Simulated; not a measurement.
# CuSm2O4, PBE: a self-consistent calculation at fixed positions

Program: an electronic-structure code (development build), plane waves with its own PAW datasets. The cell is a crystal's, with a point defect. It was generated, and needn't be a real material.

## Input

Lengths are in Å, energies in eV and positions fractional. Keys for the starting density, mixing and convergence are left out.

```yaml
crystal:
  lattice:
    - [5.538146, 3.146553, 0.100579]
    - [-1.852923, 3.15846, -0.004214]
    - [1.927554, 1.088339, 5.789629]
  atoms:
    - { symbol: Cu, position: [0.008949, 0.000624, 0.004304] }
    - { symbol: Sm, position: [0.006251, 0.50041, 0.528086] }
    - { symbol: Sm, position: [0.494804, 0.977488, 0.495214] }
    - { symbol: O, position: [0.38144, 0.505026, 0.312365] }
    - { symbol: O, position: [0.883317, 0.025082, 0.339378] }
    - { symbol: O, position: [0.098506, 0.02036, 0.669715] }
    - { symbol: O, position: [0.617106, 0.473172, 0.669594] }
kpoints:
  mp_grid: { grid: [3, 5, 3], shift: [0.5, 0.5, 0.0] }
magnetization:
  spin_polarized: false
scf:
  occupations: { method: fermi_dirac }
  lower_state_search: "off"
hamiltonian:
  pseudopotentials: { kind: paw }
  xc: pbe
basis:
  ecutwfc: 420
```

## Result

- Free energy: -25381.6629 eV per cell, -3625.9518 eV per atom (its zero depends on the PAW datasets)
- Energy extrapolated to zero smearing: -25381.0002 eV per cell
- Valence electrons: 75
- k-points at the start of the run: 23
- Spin: not polarised

Electrons near each atom are the smooth valence density's integral over a sphere (radii in Å: Cu 1.40, Sm 1.40, O 0.95). The spheres may overlap, only waves up to 11 Å⁻¹ are summed, and the values aren't ionic charges.

| Atom | Electrons |
|---|---|
| Cu 1 | 18.54 |
| Sm 2 | 13.84 |
| Sm 3 | 13.69 |
| O 4 | 5.56 |
| O 5 | 5.62 |
| O 6 | 5.72 |
| O 7 | 5.55 |

Long-wave Fourier components of the smooth valence density, as its integral over the cell times exp(-iG·r), in electrons:

| h k l | d, Å | Re | Im |
|---|---|---|---|
| 1 0 0 | 5.913 | 17.8 | -1.44 |
| 0 0 1 | 5.754 | -19.0 | 1.27 |
| 1 0 1 | 5.202 | 15.6 | 1.83 |
| 0 1 0 | 3.662 | 15.4 | -0.72 |
| 1 0 -1 | 3.521 | 15.5 | -3.03 |
| 2 0 1 | 3.148 | 11.9 | 0.51 |
| 1 -1 0 | 3.130 | 10.1 | 1.55 |
| 1 1 0 | 3.096 | 11.8 | -2.13 |
| 0 1 -1 | 3.092 | 13.2 | 1.42 |
| 0 1 1 | 3.086 | 14.7 | -2.14 |
| 1 0 2 | 3.076 | 14.4 | -4.82 |
| 1 -1 1 | 3.012 | 36.5 | -3.42 |
| 1 1 1 | 2.977 | 34.0 | -1.28 |
| 2 0 0 | 2.957 | 34.1 | -1.49 |

This state isn't known to be the ground state.
